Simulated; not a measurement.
# O6Pd6, r2SCAN: a self-consistent calculation at fixed positions

Program: an electronic-structure code (development build), plane waves with its own PAW datasets. The cell is a slab in vacuum. It was generated, and needn't be a real material.

## Input

Lengths are in Å, energies in eV and positions fractional. Keys for the starting density, mixing and convergence are left out.

```yaml
crystal:
  lattice:
    - [5.23549, 0.0, 0.0]
    - [0.05405, -2.961809, 0.0]
    - [0.0, 0.0, 22.9818]
  atoms:
    - { symbol: O, position: [0.224304, 0.999405, 0.097975] }
    - { symbol: O, position: [0.246551, 0.00816, 0.227591] }
    - { symbol: O, position: [0.217338, 0.043697, 0.357616] }
    - { symbol: O, position: [0.746174, 0.00035, 0.099711] }
    - { symbol: O, position: [0.743118, 0.995644, 0.228371] }
    - { symbol: O, position: [0.723844, 0.023113, 0.360817] }
    - { symbol: Pd, position: [0.992352, 0.99205, 0.032065] }
    - { symbol: Pd, position: [0.989066, 0.023191, 0.164183] }
    - { symbol: Pd, position: [0.994589, 0.040959, 0.293] }
    - { symbol: Pd, position: [0.507811, 0.506609, 0.096778] }
    - { symbol: Pd, position: [0.492883, 0.542444, 0.233059] }
    - { symbol: Pd, position: [0.460749, 0.532042, 0.360779] }
kpoints:
  mp_grid: { grid: [4, 6, 1], shift: [0.0, 0.0, 0.0] }
magnetization:
  spin_polarized: false
scf:
  occupations: { method: cold, width: 0.0105 }
  lower_state_search: "off"
hamiltonian:
  pseudopotentials: { kind: paw }
  xc: r2scan
basis:
  ecutwfc: 500
```

## Result

- Free energy: -45312.8482 eV per cell, -3776.0707 eV per atom (its zero depends on the PAW datasets)
- Energy extrapolated to zero smearing: -45312.8482 eV per cell
- Valence electrons: 144
- k-points at the start of the run: 14
- Spin: not polarised

Electrons near each atom are the smooth valence density's integral over a sphere (radii in Å: O 0.95, Pd 1.40). The spheres may overlap, only waves up to 11 Å⁻¹ are summed, and the values aren't ionic charges.

| Atom | Electrons |
|---|---|
| O 1 | 5.74 |
| O 2 | 5.82 |
| O 3 | 5.74 |
| O 4 | 5.81 |
| O 5 | 5.82 |
| O 6 | 5.60 |
| Pd 7 | 17.36 |
| Pd 8 | 17.86 |
| Pd 9 | 17.72 |
| Pd 10 | 17.67 |
| Pd 11 | 17.89 |
| Pd 12 | 17.67 |

Long-wave Fourier components of the smooth valence density, as the integral over the cell of the density times exp(-iG·r), in electrons:

| h k l | d, Å | Re | Im |
|---|---|---|---|
| 0 0 1 | 22.982 | 30.7 | -106 |
| 0 0 2 | 11.491 | -31.0 | -18.9 |
| 0 0 3 | 7.661 | 16.4 | -13.3 |
| 0 0 4 | 5.745 | -12.3 | -26.6 |
| 1 0 0 | 5.235 | 1.41 | -1.22 |
| 1 0 1 | 5.104 | 12.9 | 7.68 |
| 1 0 -1 | 5.104 | 15.9 | 0.00 |
| 1 0 2 | 4.764 | 11.1 | -7.38 |
| 1 0 -2 | 4.764 | 1.30 | 10.1 |
| 0 0 5 | 4.596 | -3.13 | -1.17 |
| 1 0 3 | 4.322 | 3.98 | 3.88 |
| 1 0 -3 | 4.322 | 4.03 | -10.4 |
| 1 0 4 | 3.869 | 17.0 | -1.43 |
| 1 0 -4 | 3.869 | 18.6 | 5.12 |

This state isn't known to be the ground state.
